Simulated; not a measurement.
# SZn, a composed functional: a self-consistent calculation at fixed positions

Program: an electronic-structure code (development build), plane waves with its own PAW datasets. The cell is a known structure type with other elements put in, at an estimated volume. It was generated, and needn't be a real material.

## Input

Lengths are in Å, energies in eV and positions fractional. Keys for the starting density, mixing and convergence are left out.

```yaml
crystal:
  lattice:
    - [0.0, 2.450325, 2.450325]
    - [2.450325, 0.0, 2.450325]
    - [2.450325, 2.450325, 0.0]
  atoms:
    - { symbol: S, position: [0.5, 0.5, 0.5] }
    - { symbol: Zn, position: [0.0, 0.0, 0.0] }
kpoints:
  mp_grid: { grid: [4, 4, 4], shift: [0, 0, 0] }
magnetization:
  spin_polarized: false
scf:
  occupations: { method: fermi_dirac }
hamiltonian:
  pseudopotentials: { kind: paw }
  xc: { preset: r2scan0, exx: 0.154 }
basis:
  ecutwfc: 500
```

## Result

The hybrid ran on the mesh above. Its free energy and density were then corrected to a 6×6×6 mesh, by adding the change that an r2SCAN run showed between the two meshes.

- Free energy: -4231.7362 eV per cell, -2115.8681 eV per atom (its zero depends on the PAW datasets)
- Valence electrons: 18
- k-points at the start of the run: 8
- Spin: not polarised

Electrons near each atom are the smooth valence density's integral over a sphere (radii in Å: S 1.32, Zn 1.40). The spheres may overlap, only waves up to 11 Å⁻¹ are summed, and the values aren't ionic charges.

| Atom | Electrons |
|---|---|
| S 1 | 5.65 |
| Zn 2 | 11.32 |

Long-wave Fourier components of the smooth valence density, as its integral over the cell times exp(-iG·r), in electrons:

| h k l | d, Å | Re | Im |
|---|---|---|---|
| 0 0 1 | 2.829 | 5.73 | 0.00 |
| 0 1 0 | 2.829 | 5.73 | 0.00 |
| 1 0 0 | 2.829 | 5.73 | 0.00 |
| 1 1 1 | 2.829 | 5.73 | 0.00 |
| 0 1 1 | 2.450 | 9.19 | 0.00 |
| 1 0 1 | 2.450 | 9.19 | 0.00 |
| 1 1 0 | 2.450 | 9.19 | 0.00 |
| 0 1 -1 | 1.733 | 6.00 | 0.00 |
| 1 0 -1 | 1.733 | 6.00 | 0.00 |
| 1 1 2 | 1.733 | 6.00 | 0.00 |
| 1 2 1 | 1.733 | 6.00 | 0.00 |
| 1 -1 0 | 1.733 | 6.00 | 0.00 |
| 2 1 1 | 1.733 | 6.00 | 0.00 |
| 0 1 2 | 1.478 | 4.96 | 0.00 |

This state isn't known to be the ground state.
